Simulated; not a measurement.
# SnPd2Tm, PBE: a self-consistent calculation at fixed positions

Program: an electronic-structure code (development build), plane waves with its own PAW datasets. The cell is a crystal's, with a point defect. It was generated, and needn't be a real material.

## Input

Lengths are in Å, energies in eV and positions fractional. Keys for the starting density, mixing and convergence are left out.

```yaml
crystal:
  lattice:
    - [0.094774, 3.469116, 3.349837]
    - [3.444912, 0.036661, 3.407949]
    - [3.361887, 3.444203, 0.119686]
  atoms:
    - { symbol: Sn, position: [0.98965, 0.009391, 0.998982] }
    - { symbol: Pd, position: [0.505196, 0.513515, 0.492271] }
    - { symbol: Pd, position: [0.249548, 0.243687, 0.236413] }
    - { symbol: Tm, position: [0.768674, 0.752547, 0.72624] }
kpoints:
  mp_grid: { grid: [5, 5, 5], shift: [0.5, 0.5, 0.5] }
magnetization:
  spin_polarized: false
scf:
  occupations: { method: fermi_dirac }
  lower_state_search: "off"
hamiltonian:
  pseudopotentials: { kind: paw }
  xc: pbe
basis:
  ecutwfc: 420
```

## Result

- Free energy: -32883.2668 eV per cell, -8220.8167 eV per atom (its zero depends on the PAW datasets)
- Energy extrapolated to zero smearing: -32883.0558 eV per cell
- Valence electrons: 73
- k-points at the start of the run: 63
- Spin: not polarised

Electrons near each atom are the smooth valence density's integral over a sphere (radii in Å: Sn 1.40, Pd 1.40, Tm 1.40). The spheres may overlap, only waves up to 11 Å⁻¹ are summed, and the values aren't ionic charges.

| Atom | Electrons |
|---|---|
| Sn 1 | 12.37 |
| Pd 2 | 17.25 |
| Pd 3 | 17.22 |
| Tm 4 | 21.06 |

Long-wave Fourier components of the smooth valence density, as its integral over the cell times exp(-iG·r), in electrons:

| h k l | d, Å | Re | Im |
|---|---|---|---|
| 1 1 1 | 3.989 | -5.42 | -3.17 |
| 0 1 0 | 3.933 | -3.08 | 4.74 |
| 1 0 0 | 3.839 | -1.82 | 5.08 |
| 0 0 1 | 3.801 | -5.41 | 3.35 |
| 1 0 1 | 3.438 | -7.82 | -0.83 |
| 0 1 1 | 3.352 | -7.58 | -4.75 |
| 1 1 0 | 3.315 | -7.71 | 0.26 |
| 1 2 1 | 2.422 | 39.0 | -0.18 |
| 2 1 1 | 2.408 | 38.8 | -0.61 |
| 1 1 2 | 2.403 | 38.5 | 4.15 |
| 1 -1 0 | 2.397 | 38.7 | -0.43 |
| 0 1 -1 | 2.365 | 38.0 | -4.27 |
| 1 0 -1 | 2.297 | 36.6 | -4.55 |
| 2 1 2 | 2.084 | -1.28 | 5.29 |

This state isn't known to be the ground state.
